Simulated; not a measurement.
# InSe, r2SCAN: a self-consistent calculation at fixed positions

Program: an electronic-structure code (development build), plane waves with its own PAW datasets. The cell is a known structure type with other elements put in, at an estimated volume. It was generated, and needn't be a real material.

## Input

Lengths are in Å, energies in eV and positions fractional. Keys for the starting density, mixing and convergence are left out.

```yaml
crystal:
  lattice:
    - [0.0, 2.860188, 2.860188]
    - [2.860188, 0.0, 2.860188]
    - [2.860188, 2.860188, 0.0]
  atoms:
    - { symbol: In, position: [0.0, 0.0, 0.0] }
    - { symbol: Se, position: [0.5, 0.5, 0.5] }
kpoints:
  mp_grid: { grid: [5, 5, 5], shift: [0.0, 0.0, 0.0] }
magnetization:
  spin_polarized: false
scf:
  occupations: { method: gaussian, width: 0.0798 }
  lower_state_search: "off"
hamiltonian:
  pseudopotentials: { kind: paw }
  xc: r2scan
basis:
  ecutwfc: 500
```

## Result

- Free energy: -11090.8947 eV per cell, -5545.4474 eV per atom (its zero depends on the PAW datasets)
- Energy extrapolated to zero smearing: -11090.8900 eV per cell
- Valence electrons: 29
- k-points at the start of the run: 10
- Spin: not polarised

Electrons near each atom are the smooth valence density's integral over a sphere (radii in Å: In 1.40, Se 1.40). The spheres may overlap, only waves up to 11 Å⁻¹ are summed, and the values aren't ionic charges.

| Atom | Electrons |
|---|---|
| In 1 | 11.34 |
| Se 2 | 15.10 |

Long-wave Fourier components of the smooth valence density, as its integral over the cell times exp(-iG·r), in electrons:

| h k l | d, Å | Re | Im |
|---|---|---|---|
| 0 0 1 | 3.303 | -3.42 | 0.00 |
| 0 1 0 | 3.303 | -3.42 | 0.00 |
| 1 0 0 | 3.303 | -3.42 | 0.00 |
| 1 1 1 | 3.303 | -3.42 | 0.00 |
| 0 1 1 | 2.860 | 17.8 | 0.00 |
| 1 0 1 | 2.860 | 17.8 | 0.00 |
| 1 1 0 | 2.860 | 17.8 | 0.00 |
| 0 1 -1 | 2.022 | 12.7 | 0.00 |
| 1 0 -1 | 2.022 | 12.7 | 0.00 |
| 1 1 2 | 2.022 | 12.7 | 0.00 |
| 1 -1 0 | 2.022 | 12.7 | 0.00 |
| 1 2 1 | 2.022 | 12.7 | 0.00 |
| 2 1 1 | 2.022 | 12.7 | 0.00 |
| 0 1 2 | 1.725 | -2.83 | 0.00 |

This state isn't known to be the ground state.
